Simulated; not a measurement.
# Na2Sc2Te4, PBEsol: a self-consistent calculation at fixed positions

Program: an electronic-structure code (development build), plane waves with its own PAW datasets. The cell is strained, with displaced atoms. It was generated, and needn't be a real material.

## Input

Lengths are in Å, energies in eV and positions fractional. Keys for the starting density, mixing and convergence are left out.

```yaml
crystal:
  lattice:
    - [6.510493, 3.743544, 0.010648]
    - [-2.150405, 3.70932, -0.023139]
    - [-2.130227, 1.200551, 7.688081]
  atoms:
    - { symbol: Na, position: [0.988445, 0.979457, 0.952815] }
    - { symbol: Na, position: [0.568797, 0.483641, 0.070242] }
    - { symbol: Sc, position: [0.264666, 0.181592, 0.490698] }
    - { symbol: Sc, position: [0.749164, 0.725165, 0.477739] }
    - { symbol: Te, position: [0.123793, 0.638028, 0.736926] }
    - { symbol: Te, position: [0.602282, 0.187944, 0.67463] }
    - { symbol: Te, position: [0.414233, 0.899022, 0.318601] }
    - { symbol: Te, position: [0.908549, 0.442696, 0.31805] }
kpoints:
  mp_grid: { grid: [3, 4, 3], shift: [0.5, 0.0, 0.0] }
magnetization:
  spin_polarized: false
scf:
  occupations: { method: fermi_dirac }
  lower_state_search: "off"
hamiltonian:
  pseudopotentials: { kind: paw }
  xc: pbesol
basis:
  ecutwfc: 420
```

## Result

- Free energy: -34787.2026 eV per cell, -4348.4003 eV per atom (its zero depends on the PAW datasets)
- Energy extrapolated to zero smearing: -34787.2016 eV per cell
- Valence electrons: 104
- k-points at the start of the run: 19
- Spin: not polarised

Electrons near each atom are the smooth valence density's integral over a sphere (radii in Å: Na 1.40, Sc 1.40, Te 1.40). The spheres may overlap, only waves up to 11 Å⁻¹ are summed, and the values aren't ionic charges.

| Atom | Electrons |
|---|---|
| Na 1 | 8.23 |
| Na 2 | 8.19 |
| Sc 3 | 9.63 |
| Sc 4 | 9.74 |
| Te 5 | 14.16 |
| Te 6 | 14.24 |
| Te 7 | 14.38 |
| Te 8 | 14.35 |

Long-wave Fourier components of the smooth valence density, as its integral over the cell times exp(-iG·r), in electrons:

| h k l | d, Å | Re | Im |
|---|---|---|---|
| 0 0 1 | 7.701 | -24.1 | -1.95 |
| 1 0 0 | 7.416 | -1.72 | 3.06 |
| 1 0 -1 | 5.820 | 1.62 | -5.26 |
| 1 0 1 | 4.965 | 10.5 | 5.99 |
| 0 1 0 | 4.142 | -2.71 | 1.78 |
| 0 1 1 | 4.119 | 0.88 | 5.78 |
| 0 0 2 | 3.850 | -7.63 | 7.54 |
| 2 0 0 | 3.708 | 10.2 | -4.94 |
| 1 -1 -1 | 3.675 | 10.2 | 5.78 |
| 1 1 0 | 3.675 | -7.69 | -1.90 |
| 1 0 -2 | 3.662 | -6.15 | -8.94 |
| 2 0 -1 | 3.568 | -15.6 | -3.30 |
| 1 -1 0 | 3.560 | -15.0 | -16.6 |
| 1 1 1 | 3.531 | -9.13 | 18.3 |

This state isn't known to be the ground state.
